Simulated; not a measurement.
# Sn8Ru2Li2, LDA: a self-consistent calculation at fixed positions

Program: an electronic-structure code (development build), plane waves with its own PAW datasets. The cell is a slab in vacuum. It was generated, and needn't be a real material.

## Input

Lengths are in Å, energies in eV and positions fractional. Keys for the starting density, mixing and convergence are left out.

```yaml
crystal:
  lattice:
    - [6.835795, 0.0, 0.0]
    - [3.470655, 6.734829, 0.0]
    - [0.0, 0.0, 21.51215413]
  atoms:
    - { symbol: Sn, position: [0.472252, 0.974385, 0.39512547] }
    - { symbol: Sn, position: [0.814247, 0.340066, 0.60487453] }
    - { symbol: Sn, position: [0.101288, 0.092474, 0.47839536] }
    - { symbol: Sn, position: [0.565211, 0.196183, 0.52921266] }
    - { symbol: Sn, position: [0.245252, 0.446893, 0.41411223] }
    - { symbol: Sn, position: [0.695477, 0.537164, 0.46376533] }
    - { symbol: Sn, position: [0.756696, 0.769008, 0.60197187] }
    - { symbol: Sn, position: [0.315783, 0.668758, 0.54444438] }
    - { symbol: Ru, position: [0.092996, 0.439362, 0.53727195] }
    - { symbol: Ru, position: [0.728247, 0.193039, 0.40520996] }
    - { symbol: Li, position: [0.915049, 0.787701, 0.46059709] }
    - { symbol: Li, position: [0.267627, 0.112124, 0.60396652] }
kpoints:
  mp_grid: { grid: [3, 3, 1], shift: [0.5, 0.5, 0.0] }
magnetization:
  spin_polarized: false
scf:
  occupations: { method: cold, width: 0.1495 }
  lower_state_search: "off"
hamiltonian:
  pseudopotentials: { kind: paw }
  xc: lda
efield:
  axis: 3
  dipole_correction: true
  amplitude: -0.285
basis:
  ecutwfc: 420
```

## Result

- Free energy: -58951.3909 eV per cell, -4912.6159 eV per atom (its zero depends on the PAW datasets)
- Energy extrapolated to zero smearing: -58951.3914 eV per cell
- Valence electrons: 150
- k-points at the start of the run: 5
- Spin: not polarised

Electrons near each atom are the smooth valence density's integral over a sphere (radii in Å: Sn 1.40, Ru 1.40, Li 1.40). The spheres may overlap, only waves up to 11 Å⁻¹ are summed, and the values aren't ionic charges.

| Atom | Electrons |
|---|---|
| Sn 1 | 12.14 |
| Sn 2 | 12.24 |
| Sn 3 | 12.25 |
| Sn 4 | 12.24 |
| Sn 5 | 12.14 |
| Sn 6 | 12.23 |
| Sn 7 | 12.11 |
| Sn 8 | 12.21 |
| Ru 9 | 15.04 |
| Ru 10 | 14.86 |
| Li 11 | 2.68 |
| Li 12 | 2.61 |

Long-wave Fourier components of the smooth valence density, as its integral over the cell times exp(-iG·r), in electrons:

| h k l | d, Å | Re | Im |
|---|---|---|---|
| 0 0 1 | 21.512 | -132 | -1.52 |
| 0 0 2 | 10.756 | 87.7 | 2.39 |
| 0 0 3 | 7.171 | -34.5 | -1.88 |
| 0 1 0 | 6.735 | -14.1 | -23.0 |
| 0 1 1 | 6.427 | 6.73 | 11.3 |
| 0 1 -1 | 6.427 | 21.7 | 29.5 |
| 1 1 0 | 6.115 | -6.31 | -0.45 |
| 1 0 0 | 6.076 | -4.65 | 11.9 |
| 1 1 1 | 5.882 | 10.5 | -1.91 |
| 1 1 -1 | 5.882 | -1.88 | 2.56 |
| 1 0 1 | 5.848 | -3.21 | 1.82 |
| 1 0 -1 | 5.848 | 9.00 | -17.1 |
| 0 1 2 | 5.708 | -1.99 | 0.59 |
| 0 1 -2 | 5.708 | -26.2 | -28.0 |

This state isn't known to be the ground state.
